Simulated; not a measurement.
# Rb2PtCl6, PBE: a self-consistent calculation at fixed positions

Program: an electronic-structure code (development build), plane waves with its own PAW datasets. The cell is strained, with displaced atoms. It was generated, and needn't be a real material.

## Input

Lengths are in Å, energies in eV and positions fractional. Keys for the starting density, mixing and convergence are left out.

```yaml
crystal:
  lattice:
    - [-0.000328, 5.046438, 5.062583]
    - [5.078337, -0.019659, 5.081914]
    - [5.060103, 5.047535, -0.001425]
  atoms:
    - { symbol: Rb, position: [0.250643, 0.236433, 0.241763] }
    - { symbol: Rb, position: [0.762026, 0.751424, 0.743138] }
    - { symbol: Pt, position: [0.015368, 0.99107, 6.5e-05] }
    - { symbol: Cl, position: [0.752707, 0.232531, 0.225699] }
    - { symbol: Cl, position: [0.234046, 0.74567, 0.259498] }
    - { symbol: Cl, position: [0.244001, 0.76821, 0.751362] }
    - { symbol: Cl, position: [0.769487, 0.242559, 0.753436] }
    - { symbol: Cl, position: [0.233961, 0.236458, 0.76623] }
    - { symbol: Cl, position: [0.735791, 0.77608, 0.237813] }
kpoints:
  mp_grid: { grid: [3, 3, 3], shift: [0.0, 0.5, 0.0] }
magnetization:
  spin_polarized: false
scf:
  occupations: { method: gaussian, width: 0.2871 }
  lower_state_search: "off"
hamiltonian:
  pseudopotentials: { kind: paw }
  xc: pbe
basis:
  ecutwfc: 420
```

## Result

- Free energy: -25545.5120 eV per cell, -2838.3902 eV per atom (its zero depends on the PAW datasets)
- Energy extrapolated to zero smearing: -25545.5119 eV per cell
- Valence electrons: 78
- k-points at the start of the run: 14
- Spin: not polarised

Electrons near each atom are the smooth valence density's integral over a sphere (radii in Å: Rb 1.40, Pt 1.40, Cl 1.28). The spheres may overlap, only waves up to 11 Å⁻¹ are summed, and the values aren't ionic charges.

| Atom | Electrons |
|---|---|
| Rb 1 | 7.44 |
| Rb 2 | 7.44 |
| Pt 3 | 16.85 |
| Cl 4 | 6.19 |
| Cl 5 | 6.17 |
| Cl 6 | 6.19 |
| Cl 7 | 6.14 |
| Cl 8 | 6.20 |
| Cl 9 | 6.14 |

Long-wave Fourier components of the smooth valence density, as its integral over the cell times exp(-iG·r), in electrons:

| h k l | d, Å | Re | Im |
|---|---|---|---|
| 0 1 0 | 5.872 | 19.0 | 0.84 |
| 0 0 1 | 5.844 | 17.2 | 0.05 |
| 1 0 0 | 5.842 | 17.5 | -1.45 |
| 1 1 1 | 5.842 | 17.5 | -0.47 |
| 1 1 0 | 5.073 | 12.6 | -0.82 |
| 0 1 1 | 5.069 | 12.8 | -1.67 |
| 1 0 1 | 5.057 | 12.5 | 0.85 |
| 1 2 1 | 3.592 | 14.0 | 0.54 |
| 0 1 -1 | 3.589 | 13.8 | -0.48 |
| 1 -1 0 | 3.587 | 13.5 | -1.24 |
| 1 0 -1 | 3.579 | 13.6 | -2.23 |
| 2 1 1 | 3.574 | 13.5 | -1.86 |
| 1 1 2 | 3.574 | 13.9 | -0.11 |
| 1 2 0 | 3.065 | 8.71 | 0.10 |

This state isn't known to be the ground state.
